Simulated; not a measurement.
# GeLiAl, r2SCAN: a self-consistent calculation at fixed positions

Program: an electronic-structure code (development build), plane waves with its own PAW datasets. The cell is strained, with displaced atoms. It was generated, and needn't be a real material.

## Input

Lengths are in Å, energies in eV and positions fractional. Keys for the starting density, mixing and convergence are left out.

```yaml
crystal:
  lattice:
    - [-0.023684, 2.974253, 2.992414]
    - [2.932251, -0.011332, 2.980063]
    - [2.951178, 2.980828, -0.030259]
  atoms:
    - { symbol: Ge, position: [0.540166, 0.497986, 0.449954] }
    - { symbol: Li, position: [0.823871, 0.691263, 0.741934] }
    - { symbol: Al, position: [0.298871, 0.185034, 0.28906] }
kpoints:
  mp_grid: { grid: [5, 5, 5], shift: [0.5, 0.0, 0.5] }
magnetization:
  spin_polarized: false
scf:
  occupations: { method: fermi_dirac }
  lower_state_search: "off"
hamiltonian:
  pseudopotentials: { kind: paw }
  xc: r2scan
basis:
  ecutwfc: 500
```

## Result

- Free energy: -5049.1846 eV per cell, -1683.0615 eV per atom (its zero depends on the PAW datasets)
- Energy extrapolated to zero smearing: -5049.1828 eV per cell
- Valence electrons: 20
- k-points at the start of the run: 63
- Spin: not polarised

Electrons near each atom are the smooth valence density's integral over a sphere (radii in Å: Ge 1.40, Li 1.40, Al 1.40). The spheres may overlap, only waves up to 11 Å⁻¹ are summed, and the values aren't ionic charges.

| Atom | Electrons |
|---|---|
| Ge 1 | 13.33 |
| Li 2 | 2.94 |
| Al 3 | 2.10 |

Long-wave Fourier components of the smooth valence density, as the integral over the cell of the density times exp(-iG·r), in electrons:

| h k l | d, Å | Re | Im |
|---|---|---|---|
| 0 0 1 | 3.461 | -10.3 | -2.03 |
| 1 0 0 | 3.451 | -9.55 | 3.65 |
| 0 1 0 | 3.432 | -10.9 | 1.02 |
| 1 1 1 | 3.415 | -10.4 | -2.01 |
| 1 1 0 | 3.001 | 7.18 | -2.20 |
| 1 0 1 | 2.983 | 7.62 | 1.61 |
| 0 1 1 | 2.953 | 7.05 | 2.28 |
| 0 1 -1 | 2.122 | 8.64 | -1.80 |
| 1 0 -1 | 2.120 | 7.67 | -4.81 |
| 2 1 1 | 2.109 | 8.66 | -2.03 |
| 1 -1 0 | 2.100 | 8.18 | -3.02 |
| 1 1 2 | 2.097 | 8.41 | 2.88 |
| 1 2 1 | 2.090 | 8.73 | 1.10 |
| 1 1 -1 | 1.816 | -5.43 | 5.06 |

This state isn't known to be the ground state.
